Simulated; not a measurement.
# Sm2S2, r2SCAN: a self-consistent calculation at fixed positions

Program: an electronic-structure code (development build), plane waves with its own PAW datasets. The cell matches entry 1538686 of the Crystallography Open Database, at 0.976 times its volume per atom.

## Input

Lengths are in Å, energies in eV and positions fractional. Keys for the starting density, mixing and convergence are left out.

```yaml
crystal:
  lattice:
    - [2.91649871, 2.91649871, 5.83299742]
    - [-2.91649871, 2.91649871, 0.0]
    - [2.91649871, 2.91649871, 0.0]
  atoms:
    - { symbol: Sm, position: [0.0, 0.5, 0.5] }
    - { symbol: Sm, position: [0.5, 0.0, 0.5] }
    - { symbol: S, position: [0.0, 0.0, 0.0] }
    - { symbol: S, position: [0.5, 0.5, 0.0] }
kpoints:
  mp_grid: { grid: [3, 5, 5], shift: [0.5, 0.0, 0.0] }
magnetization:
  spin_polarized: true
scf:
  occupations: { method: fermi_dirac, width: 0.0167 }
hamiltonian:
  pseudopotentials: { kind: paw }
  xc: r2scan
basis:
  ecutwfc: 500
```

## Result

- Free energy: -18337.9102 eV per cell, -4584.4775 eV per atom (its zero depends on the PAW datasets)
- Energy extrapolated to zero smearing: -18337.9085 eV per cell
- Valence electrons: 44
- k-points at the start of the run: 24
- Spin: collinear
- Total spin moment of the cell: about 11.8 μB

Electrons near each atom are the smooth valence density's integral over a sphere (radii in Å: Sm 1.40, S 1.32). The spheres may overlap, only waves up to 11 Å⁻¹ are summed, and the values aren't ionic charges. The spin moments are the program's own, from other spheres that don't overlap.

| Atom | Electrons | Spin moment, μB |
|---|---|---|
| Sm 1 | 13.75 | 5.68 |
| Sm 2 | 13.75 | 5.68 |
| S 3 | 5.44 | -0.06 |
| S 4 | 5.44 | -0.06 |

Long-wave Fourier components of the smooth valence density, as its integral over the cell times exp(-iG·r), in electrons:

| h k l | d, Å | Re | Im |
|---|---|---|---|
| 0 0 1 | 3.368 | -13.0 | 0.00 |
| 1 1 0 | 3.368 | -13.0 | 0.00 |
| 1 -1 0 | 3.368 | -13.0 | 0.00 |
| 2 0 1 | 3.368 | -13.0 | 0.00 |
| 1 1 1 | 2.917 | 22.3 | 0.00 |
| 1 -1 1 | 2.917 | 22.3 | 0.00 |
| 2 0 0 | 2.917 | 22.3 | 0.00 |
| 0 2 0 | 2.062 | 12.7 | 0.00 |
| 1 1 -1 | 2.062 | 12.7 | 0.00 |
| 1 -1 -1 | 2.062 | 12.7 | 0.00 |
| 2 0 2 | 2.062 | 12.7 | 0.00 |
| 3 1 1 | 2.062 | 12.7 | 0.00 |
| 3 -1 1 | 2.062 | 12.7 | 0.00 |
| 0 2 1 | 1.759 | -7.56 | 0.00 |

This state isn't known to be the ground state. An open f shell has many self-consistent states, and a run often ends in a higher one.
